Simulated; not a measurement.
# B4Er2C4, r2SCAN: a self-consistent calculation at fixed positions

Program: an electronic-structure code (development build), plane waves with its own PAW datasets. The cell is strained, with displaced atoms. It was generated, and needn't be a real material.

## Input

Lengths are in Å, energies in eV and positions fractional. Keys for the starting density, mixing and convergence are left out.

```yaml
crystal:
  lattice:
    - [5.332, -0.00333, 0.001445]
    - [-0.00333, 5.314732, 0.000515]
    - [0.00095, 0.000338, 3.482183]
  atoms:
    - { symbol: B, position: [0.357226, 0.84446, 0.469734] }
    - { symbol: B, position: [0.164521, 0.369157, 0.467658] }
    - { symbol: B, position: [0.657683, 0.149807, 0.499243] }
    - { symbol: B, position: [0.871016, 0.625361, 0.516165] }
    - { symbol: Er, position: [0.989885, 0.99511, 0.987944] }
    - { symbol: Er, position: [0.519603, 0.491532, 0.945097] }
    - { symbol: C, position: [0.168775, 0.680049, 0.496368] }
    - { symbol: C, position: [0.347316, 0.166152, 0.499597] }
    - { symbol: C, position: [0.824316, 0.328455, 0.467368] }
    - { symbol: C, position: [0.67418, 0.832107, 0.513423] }
kpoints:
  mp_grid: { grid: [4, 4, 5], shift: [0.5, 0.0, 0.5] }
magnetization:
  spin_polarized: true
scf:
  occupations: { method: fermi_dirac, width: 0.0221 }
hamiltonian:
  pseudopotentials: { kind: paw }
  xc: r2scan
basis:
  ecutwfc: 500
```

## Result

- Free energy: -25834.9745 eV per cell, -2583.4975 eV per atom (its zero depends on the PAW datasets)
- Energy extrapolated to zero smearing: -25834.9714 eV per cell
- Valence electrons: 72
- k-points at the start of the run: 40
- Spin: collinear
- Total spin moment of the cell: about 5.6 μB

Electrons near each atom are the smooth valence density's integral over a sphere (radii in Å: B 1.15, Er 1.40, C 1.06). The spheres may overlap, only waves up to 11 Å⁻¹ are summed, and the values aren't ionic charges. The spin moments are the program's own, from other spheres that don't overlap.

| Atom | Electrons | Spin moment, μB |
|---|---|---|
| B 1 | 3.95 | 0.00 |
| B 2 | 3.62 | -0.01 |
| B 3 | 4.18 | 0.00 |
| B 4 | 3.85 | -0.01 |
| Er 5 | 20.01 | 2.81 |
| Er 6 | 20.09 | 2.83 |
| C 7 | 4.53 | 0.00 |
| C 8 | 4.29 | 0.00 |
| C 9 | 4.52 | 0.00 |
| C 10 | 4.24 | 0.00 |

Long-wave Fourier components of the smooth valence density, as its integral over the cell times exp(-iG·r), in electrons:

| h k l | d, Å | Re | Im |
|---|---|---|---|
| 1 0 0 | 5.332 | -0.20 | 3.65 |
| 0 1 0 | 5.315 | -0.19 | -0.33 |
| 1 -1 0 | 3.767 | 26.5 | -2.71 |
| 1 1 0 | 3.762 | 27.9 | 1.07 |
| 0 0 1 | 3.482 | 12.9 | 5.70 |
| 1 0 1 | 2.916 | 0.09 | -1.52 |
| 1 0 -1 | 2.915 | 2.06 | 6.36 |
| 0 1 1 | 2.913 | 0.42 | -3.80 |
| 0 1 -1 | 2.912 | 1.27 | 3.09 |
| 2 0 0 | 2.666 | 20.0 | -1.16 |
| 0 2 0 | 2.657 | 20.5 | 2.27 |
| 1 -1 1 | 2.557 | 29.4 | 4.55 |
| 1 -1 -1 | 2.557 | 27.6 | -7.34 |
| 1 1 1 | 2.556 | 27.4 | 4.78 |

This state isn't known to be the ground state. An open f shell has many self-consistent states, and a run often ends in a higher one.
